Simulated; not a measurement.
# AlRu, a composed functional: a self-consistent calculation at fixed positions

Program: an electronic-structure code (development build), plane waves with its own PAW datasets. The cell is a known structure type with other elements put in, then strained and with its atoms displaced. It was generated, and needn't be a real material.

## Input

Lengths are in Å, energies in eV and positions fractional. Keys for the starting density, mixing and convergence are left out.

```yaml
crystal:
  lattice:
    - [2.844724, 0.011997, 0.042354]
    - [0.011997, 2.955751, -0.046056]
    - [0.042354, -0.046056, 2.864963]
  atoms:
    - { symbol: Al, position: [0.101947, 0.982812, 0.938814] }
    - { symbol: Ru, position: [0.44689, 0.433933, 0.450679] }
kpoints:
  mp_grid: { grid: [4, 4, 4], shift: [0, 0, 0] }
magnetization:
  spin_polarized: false
scf:
  occupations: { method: fermi_dirac }
hamiltonian:
  pseudopotentials: { kind: paw }
  xc:
    exchange: pbe
    correlation: pbe
    exx: { coeff: 0.495, omega: 0.326 }
basis:
  ecutwfc: 420
```

## Result

The hybrid ran on the mesh above. Its free energy and density were then corrected to a 6×6×6 mesh, by adding the change that a PBE run showed between the two meshes.

- Free energy: -6421.0318 eV per cell, -3210.5159 eV per atom (its zero depends on the PAW datasets)
- Valence electrons: 19
- k-points at the start of the run: 36
- Spin: not polarised

Electrons near each atom are the smooth valence density's integral over a sphere (radii in Å: Al 1.40, Ru 1.40). The spheres may overlap, only waves up to 11 Å⁻¹ are summed, and the values aren't ionic charges.

| Atom | Electrons |
|---|---|
| Al 1 | 3.44 |
| Ru 2 | 15.89 |

Long-wave Fourier components of the smooth valence density, as its integral over the cell times exp(-iG·r), in electrons:

| h k l | d, Å | Re | Im |
|---|---|---|---|
| 0 1 0 | 2.954 | -8.28 | -3.87 |
| 0 0 1 | 2.863 | -8.49 | -2.67 |
| 1 0 0 | 2.844 | -8.40 | -3.41 |
| 0 1 -1 | 2.090 | 6.03 | 0.67 |
| 1 1 0 | 2.058 | 4.27 | 4.12 |
| 1 0 1 | 2.048 | 4.67 | 3.60 |
| 1 -1 0 | 2.040 | 5.83 | -0.42 |
| 0 1 1 | 2.024 | 4.24 | 3.80 |
| 1 0 -1 | 1.988 | 5.57 | 0.24 |
| 1 -1 1 | 1.696 | -4.28 | -0.90 |
| 1 1 -1 | 1.672 | -3.81 | -1.58 |
| 1 1 1 | 1.671 | -2.19 | -3.50 |
| 1 -1 -1 | 1.628 | -3.61 | 1.63 |
| 0 2 0 | 1.477 | 1.78 | 2.06 |

This state isn't known to be the ground state.
